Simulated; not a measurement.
# Pt3CsO10Sr2, a composed functional: a self-consistent calculation at fixed positions

Program: an electronic-structure code (development build), plane waves with its own PAW datasets. The cell is a known structure type with other elements put in, then strained and with its atoms displaced. It was generated, and needn't be a real material.

## Input

Lengths are in Å, energies in eV and positions fractional. Keys for the starting density, mixing and convergence are left out.

```yaml
crystal:
  lattice:
    - [3.796211, 0.002181, 0.003395]
    - [0.002181, 3.792798, 0.000612]
    - [0.013391, 0.002414, 14.981421]
  atoms:
    - { symbol: Pt, position: [0.997528, 0.973087, 0.280814] }
    - { symbol: Pt, position: [0.028122, 0.000797, 0.7189] }
    - { symbol: Cs, position: [0.488777, 0.509921, 0.502105] }
    - { symbol: Pt, position: [0.992906, 0.988498, 0.002867] }
    - { symbol: O, position: [0.982919, 0.988204, 0.121901] }
    - { symbol: O, position: [0.986496, 0.00918, 0.869816] }
    - { symbol: O, position: [0.020356, 0.474134, 0.99692] }
    - { symbol: O, position: [0.44606, 0.995097, 0.997543] }
    - { symbol: Sr, position: [0.509301, 0.492786, 0.152475] }
    - { symbol: Sr, position: [0.514143, 0.506316, 0.863052] }
    - { symbol: O, position: [0.011873, 0.003535, 0.388059] }
    - { symbol: O, position: [0.99778, 0.96715, 0.612121] }
    - { symbol: O, position: [0.013694, 0.502961, 0.26319] }
    - { symbol: O, position: [0.504594, 0.033232, 0.257747] }
    - { symbol: O, position: [0.997378, 0.476805, 0.739022] }
    - { symbol: O, position: [0.503405, 0.966475, 0.735588] }
kpoints:
  mp_grid: { grid: [5, 5, 2], shift: [0.5, 0.0, 0.0] }
magnetization:
  spin_polarized: false
scf:
  occupations: { method: fermi_dirac, width: 0.1232 }
  lower_state_search: "off"
hamiltonian:
  pseudopotentials: { kind: paw }
  xc: { exchange: r2scan, correlation: pbe }
total_charge: 1
basis:
  ecutwfc: 500
```

## Result

- Free energy: -56084.4714 eV per cell, -3505.2795 eV per atom (its zero depends on the PAW datasets)
- Energy extrapolated to zero smearing: -56084.1289 eV per cell
- Valence electrons: 142
- k-points at the start of the run: 26
- Spin: not polarised

Electrons near each atom are the smooth valence density's integral over a sphere (radii in Å: Pt 1.40, Cs 1.40, O 0.95, Sr 1.40). The spheres may overlap, only waves up to 11 Å⁻¹ are summed, and the values aren't ionic charges.

| Atom | Electrons |
|---|---|
| Pt 1 | 18.49 |
| Pt 2 | 18.53 |
| Cs 3 | 6.68 |
| Pt 4 | 18.46 |
| O 5 | 5.85 |
| O 6 | 5.73 |
| O 7 | 5.86 |
| O 8 | 5.93 |
| Sr 9 | 8.11 |
| Sr 10 | 8.05 |
| O 11 | 5.93 |
| O 12 | 5.94 |
| O 13 | 5.87 |
| O 14 | 5.80 |
| O 15 | 5.81 |
| O 16 | 5.81 |

Long-wave Fourier components of the smooth valence density, as its integral over the cell times exp(-iG·r), in electrons:

| h k l | d, Å | Re | Im |
|---|---|---|---|
| 0 0 1 | 14.981 | 23.5 | -0.35 |
| 0 0 2 | 7.491 | -20.2 | -0.29 |
| 0 0 3 | 4.994 | 24.8 | 1.51 |
| 1 0 0 | 3.796 | 41.6 | -2.60 |
| 0 1 0 | 3.793 | 41.1 | 2.90 |
| 0 0 4 | 3.745 | 34.0 | 1.16 |
| 1 0 1 | 3.682 | 5.92 | 0.53 |
| 1 0 -1 | 3.678 | 2.87 | 0.27 |
| 0 1 1 | 3.677 | 4.53 | -0.68 |
| 0 1 -1 | 3.676 | 4.14 | -1.37 |
| 1 0 2 | 3.389 | -9.39 | -0.31 |
| 0 1 2 | 3.384 | -8.44 | -1.60 |
| 1 0 -2 | 3.384 | -8.69 | -0.46 |
| 0 1 -2 | 3.383 | -9.90 | 0.63 |

This state isn't known to be the ground state.
